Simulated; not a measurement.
# CaB6Tl2O4Ga2, a composed functional: a self-consistent calculation at fixed positions

Program: an electronic-structure code (development build), plane waves with its own PAW datasets. The cell is a stack of two films. It was generated, and needn't be a real material.

## Input

Lengths are in Å, energies in eV and positions fractional. Keys for the starting density, mixing and convergence are left out.

```yaml
crystal:
  lattice:
    - [5.777517, -0.005036, 0.004562]
    - [-2.812586, 5.046611, -0.003635]
    - [0.006389, -0.002273, 8.067013]
  atoms:
    - { symbol: Ca, position: [0.722174, 0.204973, 0.033746] }
    - { symbol: B, position: [0.112005, 0.056566, 0.092065] }
    - { symbol: B, position: [0.932617, 0.65653, 0.275774] }
    - { symbol: B, position: [0.912234, 0.952557, 0.265924] }
    - { symbol: B, position: [0.108683, 0.75114, 0.098272] }
    - { symbol: B, position: [0.236785, 0.964811, 0.285808] }
    - { symbol: B, position: [0.849854, 0.767502, 0.095351] }
    - { symbol: Tl, position: [0.08049, 0.490031, 0.755924] }
    - { symbol: Tl, position: [0.567538, 0.981974, 0.759927] }
    - { symbol: O, position: [0.547253, 0.474844, 0.691723] }
    - { symbol: O, position: [0.259241, 0.821551, 0.471925] }
    - { symbol: O, position: [0.067041, 0.971963, 0.844082] }
    - { symbol: O, position: [0.893238, 0.172572, 0.475958] }
    - { symbol: Ga, position: [0.814692, 0.735889, 0.468406] }
    - { symbol: Ga, position: [0.342163, 0.233954, 0.473017] }
kpoints:
  mp_grid: { grid: [4, 4, 3], shift: [0.5, 0.5, 0.5] }
magnetization:
  spin_polarized: false
scf:
  occupations: { method: fermi_dirac, width: 0.0293 }
  lower_state_search: "off"
hamiltonian:
  pseudopotentials: { kind: paw }
  xc: { exchange: r2scan, correlation: pbesol }
basis:
  ecutwfc: 500
```

## Result

- Free energy: -35566.2567 eV per cell, -2371.0838 eV per atom (its zero depends on the PAW datasets)
- Energy extrapolated to zero smearing: -35566.2516 eV per cell
- Valence electrons: 104
- k-points at the start of the run: 24
- Spin: not polarised

Electrons near each atom are the smooth valence density's integral over a sphere (radii in Å: Ca 1.40, B 1.15, Tl 1.40, O 0.95, Ga 1.40). The spheres may overlap, only waves up to 11 Å⁻¹ are summed, and the values aren't ionic charges.

| Atom | Electrons |
|---|---|
| Ca 1 | 8.50 |
| B 2 | 3.19 |
| B 3 | 3.49 |
| B 4 | 3.35 |
| B 5 | 3.37 |
| B 6 | 3.17 |
| B 7 | 3.55 |
| Tl 8 | 11.21 |
| Tl 9 | 11.29 |
| O 10 | 5.45 |
| O 11 | 5.58 |
| O 12 | 5.41 |
| O 13 | 5.43 |
| Ga 14 | 12.29 |
| Ga 15 | 11.91 |

Long-wave Fourier components of the smooth valence density, as its integral over the cell times exp(-iG·r), in electrons:

| h k l | d, Å | Re | Im |
|---|---|---|---|
| 0 0 1 | 8.067 | -18.9 | 12.9 |
| 1 0 0 | 5.044 | 9.44 | 3.79 |
| 0 1 0 | 5.044 | 12.4 | 0.08 |
| 1 -1 0 | 4.983 | 1.22 | -10.6 |
| 1 0 1 | 4.279 | 5.81 | -1.79 |
| 0 1 -1 | 4.278 | 0.25 | 2.24 |
| 0 1 1 | 4.276 | 6.74 | -8.89 |
| 1 0 -1 | 4.275 | 2.19 | 12.9 |
| 1 -1 1 | 4.242 | -28.1 | -4.26 |
| 1 -1 -1 | 4.236 | -4.46 | 17.6 |
| 0 0 2 | 4.034 | 8.10 | 7.70 |
| 1 0 2 | 3.152 | 5.67 | 9.45 |
| 0 1 -2 | 3.151 | 8.48 | -13.8 |
| 0 1 2 | 3.149 | 3.52 | 1.04 |

This state isn't known to be the ground state.
